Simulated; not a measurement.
# OsO2K2Cl4, PBE: a self-consistent calculation at fixed positions

Program: an electronic-structure code (development build), plane waves with its own PAW datasets. The cell is strained, with displaced atoms. It was generated, and needn't be a real material.

## Input

Lengths are in Å, energies in eV and positions fractional. Keys for the starting density, mixing and convergence are left out.

```yaml
crystal:
  lattice:
    - [-3.560288, 3.507121, 4.460125]
    - [3.452087, -3.444079, 4.323326]
    - [3.396472, 3.280263, -4.409763]
  atoms:
    - { symbol: Os, position: [0.006897, 0.993951, 0.001359] }
    - { symbol: O, position: [0.19214, 0.225605, 0.998846] }
    - { symbol: O, position: [0.777641, 0.796092, 0.970608] }
    - { symbol: K, position: [0.776069, 0.288555, 0.530638] }
    - { symbol: K, position: [0.248865, 0.751555, 0.476968] }
    - { symbol: Cl, position: [0.247182, 0.242417, 0.470055] }
    - { symbol: Cl, position: [0.238113, 0.782238, 0.016119] }
    - { symbol: Cl, position: [0.788039, 0.766131, 0.554747] }
    - { symbol: Cl, position: [0.769049, 0.242671, 0.992739] }
kpoints:
  mp_grid: { grid: [4, 4, 4], shift: [0.0, 0.5, 0.5] }
magnetization:
  spin_polarized: false
scf:
  occupations: { method: fermi_dirac }
  lower_state_search: "off"
hamiltonian:
  pseudopotentials: { kind: paw }
  xc: pbe
basis:
  ecutwfc: 420
```

## Result

- Free energy: -19917.9435 eV per cell, -2213.1048 eV per atom (its zero depends on the PAW datasets)
- Energy extrapolated to zero smearing: -19917.9377 eV per cell
- Valence electrons: 74
- k-points at the start of the run: 32
- Spin: not polarised

Electrons near each atom are the smooth valence density's integral over a sphere (radii in Å: Os 1.40, O 0.95, K 1.40, Cl 1.28). The spheres may overlap, only waves up to 11 Å⁻¹ are summed, and the values aren't ionic charges.

| Atom | Electrons |
|---|---|
| Os 1 | 16.10 |
| O 2 | 5.57 |
| O 3 | 5.65 |
| K 4 | 7.82 |
| K 5 | 7.82 |
| Cl 6 | 6.40 |
| Cl 7 | 6.40 |
| Cl 8 | 6.53 |
| Cl 9 | 6.28 |

Long-wave Fourier components of the smooth valence density, as its integral over the cell times exp(-iG·r), in electrons:

| h k l | d, Å | Re | Im |
|---|---|---|---|
| 1 0 -1 | 5.462 | 21.5 | -0.53 |
| 1 0 0 | 5.403 | 19.6 | -0.55 |
| 0 1 0 | 5.334 | 15.8 | 0.29 |
| 0 1 -1 | 5.332 | 18.1 | 0.12 |
| 1 -1 0 | 4.935 | 9.54 | -1.42 |
| 0 0 1 | 4.705 | 9.81 | 1.76 |
| 1 1 -1 | 4.390 | 10.6 | 1.64 |
| 1 -1 -1 | 3.421 | 14.3 | 0.10 |
| 1 -1 1 | 3.390 | 14.2 | 2.86 |
| 2 0 -1 | 3.326 | 13.2 | -4.00 |
| 0 2 -1 | 3.236 | 12.2 | 1.42 |
| 1 1 -2 | 3.222 | 13.1 | -0.83 |
| 1 1 0 | 3.198 | 11.6 | -2.12 |
| 2 -1 -1 | 2.962 | 8.81 | -0.76 |

This state isn't known to be the ground state.
